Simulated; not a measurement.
# Ge4Rh4Lu4, a composed functional: a self-consistent calculation at fixed positions

Program: an electronic-structure code (development build), plane waves with its own PAW datasets. The cell is strained, with displaced atoms. It was generated, and needn't be a real material.

## Input

Lengths are in Å, energies in eV and positions fractional. Keys for the starting density, mixing and convergence are left out.

```yaml
crystal:
  lattice:
    - [6.439406, 0.102416, -0.113837]
    - [0.064101, 4.082642, -0.067845]
    - [-0.12663, -0.12058, 7.509962]
  atoms:
    - { symbol: Ge, position: [0.759942, 0.218762, 0.597928] }
    - { symbol: Ge, position: [0.687627, 0.739442, 0.104123] }
    - { symbol: Ge, position: [0.287364, 0.234518, 0.909428] }
    - { symbol: Ge, position: [0.211733, 0.738995, 0.413366] }
    - { symbol: Rh, position: [0.149016, 0.250058, 0.569734] }
    - { symbol: Rh, position: [0.328177, 0.722356, 0.038327] }
    - { symbol: Rh, position: [0.664867, 0.232762, 0.926574] }
    - { symbol: Rh, position: [0.847137, 0.741784, 0.435989] }
    - { symbol: Lu, position: [0.51022, 0.271423, 0.300488] }
    - { symbol: Lu, position: [0.964016, 0.758638, 0.80912] }
    - { symbol: Lu, position: [0.032246, 0.220616, 0.19696] }
    - { symbol: Lu, position: [0.467721, 0.751445, 0.703128] }
kpoints:
  mp_grid: { grid: [3, 5, 3], shift: [0.0, 0.5, 0.0] }
magnetization:
  spin_polarized: false
scf:
  occupations: { method: fermi_dirac }
  lower_state_search: "off"
hamiltonian:
  pseudopotentials: { kind: paw }
  xc:
    exchange: { pbe: { weight: 1.0, kappa: 1.13, mu: 0.1539 } }
    correlation: lda
basis:
  ecutwfc: 420
```

## Result

- Free energy: -101744.9414 eV per cell, -8478.7451 eV per atom (its zero depends on the PAW datasets)
- Energy extrapolated to zero smearing: -101744.8513 eV per cell
- Valence electrons: 224
- k-points at the start of the run: 23
- Spin: not polarised

Electrons near each atom are the smooth valence density's integral over a sphere (radii in Å: Ge 1.40, Rh 1.40, Lu 1.40). The spheres may overlap, only waves up to 11 Å⁻¹ are summed, and the values aren't ionic charges.

| Atom | Electrons |
|---|---|
| Ge 1 | 13.54 |
| Ge 2 | 13.55 |
| Ge 3 | 13.82 |
| Ge 4 | 13.63 |
| Rh 5 | 16.62 |
| Rh 6 | 16.83 |
| Rh 7 | 16.67 |
| Rh 8 | 16.62 |
| Lu 9 | 23.11 |
| Lu 10 | 23.09 |
| Lu 11 | 23.06 |
| Lu 12 | 23.17 |

Long-wave Fourier components of the smooth valence density, as the integral over the cell of the density times exp(-iG·r), in electrons:

| h k l | d, Å | Re | Im |
|---|---|---|---|
| 0 0 1 | 7.504 | 2.19 | 3.51 |
| 1 0 0 | 6.434 | -1.71 | -2.97 |
| 1 0 -1 | 4.968 | -8.14 | -0.11 |
| 1 0 1 | 4.805 | -12.0 | -2.39 |
| 0 1 0 | 4.080 | 2.49 | 0.61 |
| 0 0 2 | 3.752 | -9.36 | 4.24 |
| 0 1 -1 | 3.633 | 30.3 | -3.49 |
| 0 1 1 | 3.537 | -27.6 | 4.90 |
| 1 1 0 | 3.494 | 5.57 | 3.85 |
| 1 -1 0 | 3.398 | 7.63 | 2.01 |
| 1 0 -2 | 3.290 | 0.11 | -4.02 |
| 1 1 -1 | 3.224 | 1.75 | -2.38 |
| 2 0 0 | 3.217 | 12.4 | -1.13 |
| 1 0 2 | 3.195 | 4.57 | -2.69 |

This state isn't known to be the ground state.
